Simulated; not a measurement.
# Cu2S2, r2SCAN: a self-consistent calculation at fixed positions

Program: an electronic-structure code (development build), plane waves with its own PAW datasets. The cell is a known structure type with other elements put in, at an estimated volume. It was generated, and needn't be a real material.

## Input

Lengths are in Å, energies in eV and positions fractional. Keys for the starting density, mixing and convergence are left out.

```yaml
crystal:
  lattice:
    - [3.52931975, 0.0, 0.0]
    - [-1.76465937, 3.05648311, 0.0]
    - [0.0, 0.0, 5.53632769]
  atoms:
    - { symbol: Cu, position: [0.0, 0.0, 0.0] }
    - { symbol: Cu, position: [0.0, 0.0, 0.5] }
    - { symbol: S, position: [0.33333, 0.66667, 0.275] }
    - { symbol: S, position: [0.66666, 0.33333, 0.775] }
kpoints:
  mp_grid: { grid: [6, 6, 3], shift: [0.0, 0.0, 0.5] }
magnetization:
  spin_polarized: false
scf:
  occupations: { method: gaussian, width: 0.0287 }
  lower_state_search: "off"
hamiltonian:
  pseudopotentials: { kind: paw }
  xc: r2scan
basis:
  ecutwfc: 500
```

## Result

- Free energy: -15074.5405 eV per cell, -3768.6351 eV per atom (its zero depends on the PAW datasets)
- Energy extrapolated to zero smearing: -15074.5396 eV per cell
- Valence electrons: 50
- k-points at the start of the run: 14
- Spin: not polarised

Electrons near each atom are the smooth valence density's integral over a sphere (radii in Å: Cu 1.40, S 1.32). The spheres may overlap, only waves up to 11 Å⁻¹ are summed, and the values aren't ionic charges.

| Atom | Electrons |
|---|---|
| Cu 1 | 18.59 |
| Cu 2 | 18.59 |
| S 3 | 5.39 |
| S 4 | 5.39 |

Long-wave Fourier components of the smooth valence density, as its integral over the cell times exp(-iG·r), in electrons:

| h k l | d, Å | Re | Im |
|---|---|---|---|
| 0 1 0 | 3.057 | 26.6 | 0.00 |
| 1 0 0 | 3.057 | 26.6 | 0.00 |
| 1 -1 0 | 3.057 | 26.6 | 0.00 |
| 0 0 2 | 2.768 | 23.7 | 1.43 |
| 0 1 1 | 2.676 | 3.56 | -0.56 |
| 0 1 -1 | 2.676 | -3.56 | -0.56 |
| 1 0 1 | 2.676 | -3.56 | 0.56 |
| 1 0 -1 | 2.676 | 3.56 | 0.56 |
| 1 -1 1 | 2.676 | 3.56 | -0.56 |
| 1 -1 -1 | 2.676 | -3.56 | -0.56 |
| 0 1 2 | 2.052 | 24.1 | -0.23 |
| 0 1 -2 | 2.052 | 24.1 | 0.23 |
| 1 0 2 | 2.052 | 24.1 | -0.23 |
| 1 0 -2 | 2.052 | 24.1 | 0.23 |

This state isn't known to be the ground state.
